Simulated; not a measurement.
# BaSnAg2Se4, r2SCAN: a self-consistent calculation at fixed positions

Program: an electronic-structure code (development build), plane waves with its own PAW datasets. The cell is a slab in vacuum. It was generated, and needn't be a real material.

## Input

Lengths are in Å, energies in eV and positions fractional. Keys for the starting density, mixing and convergence are left out.

```yaml
crystal:
  lattice:
    - [6.650994, 0.0, 0.0]
    - [1.485735, 6.468604, 0.0]
    - [0.0, 0.0, 20.56467284]
  atoms:
    - { symbol: Ba, position: [0.089925, 0.148266, 0.42804556] }
    - { symbol: Sn, position: [0.609252, 0.577329, 0.41920606] }
    - { symbol: Ag, position: [0.662457, 0.057961, 0.54271998] }
    - { symbol: Ag, position: [0.018195, 0.65013, 0.55739847] }
    - { symbol: Se, position: [0.009728, 0.684663, 0.41333018] }
    - { symbol: Se, position: [0.553842, 0.278931, 0.41610476] }
    - { symbol: Se, position: [0.461964, 0.767412, 0.53026471] }
    - { symbol: Se, position: [0.931312, 0.251814, 0.58666982] }
kpoints:
  mp_grid: { grid: [3, 3, 1], shift: [0.0, 0.0, 0.0] }
magnetization:
  spin_polarized: false
scf:
  occupations: { method: methfessel_paxton, width: 0.1085 }
  lower_state_search: "off"
hamiltonian:
  pseudopotentials: { kind: paw }
  xc: r2scan
efield:
  axis: 3
  dipole_correction: true
basis:
  ecutwfc: 500
```

## Result

- Free energy: -49124.5328 eV per cell, -6140.5666 eV per atom (its zero depends on the PAW datasets)
- Energy extrapolated to zero smearing: -49124.5354 eV per cell
- Valence electrons: 126
- k-points at the start of the run: 5
- Spin: not polarised

Electrons near each atom are the smooth valence density's integral over a sphere (radii in Å: Ba 1.40, Sn 1.40, Ag 1.40, Se 1.40). The spheres may overlap, only waves up to 11 Å⁻¹ are summed, and the values aren't ionic charges.

| Atom | Electrons |
|---|---|
| Ba 1 | 7.29 |
| Sn 2 | 12.48 |
| Ag 3 | 17.95 |
| Ag 4 | 17.76 |
| Se 5 | 14.88 |
| Se 6 | 15.40 |
| Se 7 | 14.88 |
| Se 8 | 14.85 |

Long-wave Fourier components of the smooth valence density, as its integral over the cell times exp(-iG·r), in electrons:

| h k l | d, Å | Re | Im |
|---|---|---|---|
| 0 0 1 | 20.565 | -113 | -4.17 |
| 0 0 2 | 10.282 | 78.0 | 4.36 |
| 0 0 3 | 6.855 | -32.9 | 1.31 |
| 1 0 0 | 6.482 | 5.07 | 23.1 |
| 0 1 0 | 6.469 | -7.38 | 6.37 |
| 1 0 1 | 6.182 | -4.57 | -11.6 |
| 1 0 -1 | 6.182 | -1.14 | -29.5 |
| 0 1 1 | 6.170 | 6.77 | 1.08 |
| 0 1 -1 | 6.170 | 3.51 | -15.9 |
| 1 0 2 | 5.484 | 0.40 | -0.99 |
| 1 0 -2 | 5.484 | -6.26 | 28.7 |
| 0 1 2 | 5.475 | -0.71 | -4.58 |
| 0 1 -2 | 5.475 | 2.11 | 24.7 |
| 1 1 0 | 5.197 | 3.46 | 12.3 |

This state isn't known to be the ground state.
